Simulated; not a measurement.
# Lu2Si2Al, a composed functional: a self-consistent calculation at fixed positions

Program: an electronic-structure code (development build), plane waves with its own PAW datasets. The cell is strained, with displaced atoms. It was generated, and needn't be a real material.

## Input

Lengths are in Å, energies in eV and positions fractional. Keys for the starting density, mixing and convergence are left out.

```yaml
crystal:
  lattice:
    - [-0.021044, -0.001594, 3.991869]
    - [4.135909, -2.838005, 1.97493]
    - [4.155425, 2.835733, -2.019195]
  atoms:
    - { symbol: Lu, position: [0.514804, 0.703365, 0.718888] }
    - { symbol: Lu, position: [0.497708, 0.291677, 0.291814] }
    - { symbol: Si, position: [0.815394, 0.710178, 0.313198] }
    - { symbol: Si, position: [0.226023, 0.284842, 0.705805] }
    - { symbol: Al, position: [0.997412, 0.00532, 0.004419] }
kpoints:
  mp_grid: { grid: [6, 4, 4], shift: [0.5, 0.0, 0.0] }
magnetization:
  spin_polarized: false
scf:
  occupations: { method: fermi_dirac }
  lower_state_search: "off"
hamiltonian:
  pseudopotentials: { kind: paw }
  xc: { exchange: b88, correlation: pbe }
basis:
  ecutwfc: 420
```

## Result

- Free energy: -31354.6868 eV per cell, -6270.9374 eV per atom (its zero depends on the PAW datasets)
- Energy extrapolated to zero smearing: -31354.6531 eV per cell
- Valence electrons: 61
- k-points at the start of the run: 48
- Spin: not polarised

Electrons near each atom are the smooth valence density's integral over a sphere (radii in Å: Lu 1.40, Si 1.40, Al 1.40). The spheres may overlap, only waves up to 11 Å⁻¹ are summed, and the values aren't ionic charges.

| Atom | Electrons |
|---|---|
| Lu 1 | 22.99 |
| Lu 2 | 22.99 |
| Si 3 | 3.61 |
| Si 4 | 3.63 |
| Al 5 | 2.20 |

Long-wave Fourier components of the smooth valence density, as its integral over the cell times exp(-iG·r), in electrons:

| h k l | d, Å | Re | Im |
|---|---|---|---|
| 0 1 0 | 4.683 | -11.1 | -0.25 |
| 0 0 1 | 4.680 | -9.58 | 0.37 |
| 0 1 1 | 4.146 | -29.7 | 0.36 |
| 1 0 -1 | 3.612 | 8.13 | 0.24 |
| 1 1 0 | 3.582 | 5.97 | 0.19 |
| 1 1 -1 | 3.266 | -34.5 | -0.40 |
| 1 0 0 | 3.263 | -34.4 | 1.33 |
| 0 1 -1 | 2.836 | 31.9 | 1.49 |
| 1 0 -2 | 2.576 | 27.8 | 0.77 |
| 1 -1 -1 | 2.575 | 26.7 | -0.57 |
| 1 2 0 | 2.555 | 27.5 | -0.25 |
| 1 1 1 | 2.553 | 28.3 | -1.68 |
| 0 2 1 | 2.485 | 21.3 | -0.06 |
| 0 1 2 | 2.484 | 19.9 | -1.01 |

This state isn't known to be the ground state.
